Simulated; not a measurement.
# PY, r2SCAN: a self-consistent calculation at fixed positions

Program: an electronic-structure code (development build), plane waves with its own PAW datasets. The cell is a known structure type with other elements put in, then strained and with its atoms displaced. It was generated, and needn't be a real material.

## Input

Lengths are in Å, energies in eV and positions fractional. Keys for the starting density, mixing and convergence are left out.

```yaml
crystal:
  lattice:
    - [0.024646, 2.885642, 2.818017]
    - [2.837149, 0.016338, 2.826325]
    - [2.868926, 2.925726, -0.015439]
  atoms:
    - { symbol: P, position: [0.472205, 0.450274, 0.60414] }
    - { symbol: "Y", position: [0.993193, 0.021957, 0.015605] }
kpoints:
  mp_grid: { grid: [6, 6, 5], shift: [0.5, 0.0, 0.5] }
magnetization:
  spin_polarized: false
scf:
  occupations: { method: fermi_dirac }
  lower_state_search: "off"
hamiltonian:
  pseudopotentials: { kind: paw }
  xc: r2scan
basis:
  ecutwfc: 500
```

## Result

- Free energy: -4622.3764 eV per cell, -2311.1882 eV per atom (its zero depends on the PAW datasets)
- Energy extrapolated to zero smearing: -4622.3763 eV per cell
- Valence electrons: 16
- k-points at the start of the run: 90
- Spin: not polarised

Electrons near each atom are the smooth valence density's integral over a sphere (radii in Å: P 1.39, Y 1.40). The spheres may overlap, only waves up to 11 Å⁻¹ are summed, and the values aren't ionic charges.

| Atom | Electrons |
|---|---|
| P 1 | 4.70 |
| Y 2 | 8.87 |

Long-wave Fourier components of the smooth valence density, as its integral over the cell times exp(-iG·r), in electrons:

| h k l | d, Å | Re | Im |
|---|---|---|---|
| 0 0 1 | 3.331 | 4.00 | 0.88 |
| 1 1 1 | 3.307 | 3.44 | -0.73 |
| 0 1 0 | 3.282 | 3.57 | -1.52 |
| 1 0 0 | 3.270 | 3.53 | -0.15 |
| 1 0 1 | 2.897 | 6.54 | -1.10 |
| 0 1 1 | 2.840 | 6.31 | -1.71 |
| 1 1 0 | 2.830 | 6.23 | 0.34 |
| 1 1 2 | 2.048 | 3.09 | -1.12 |
| 0 1 -1 | 2.033 | 3.10 | 0.16 |
| 2 1 1 | 2.016 | 3.12 | -0.41 |
| 1 -1 0 | 2.009 | 3.11 | 0.47 |
| 1 0 -1 | 2.007 | 3.00 | 0.62 |
| 1 2 1 | 2.002 | 2.94 | -0.87 |
| 1 0 2 | 1.754 | 2.16 | -0.36 |

This state isn't known to be the ground state.
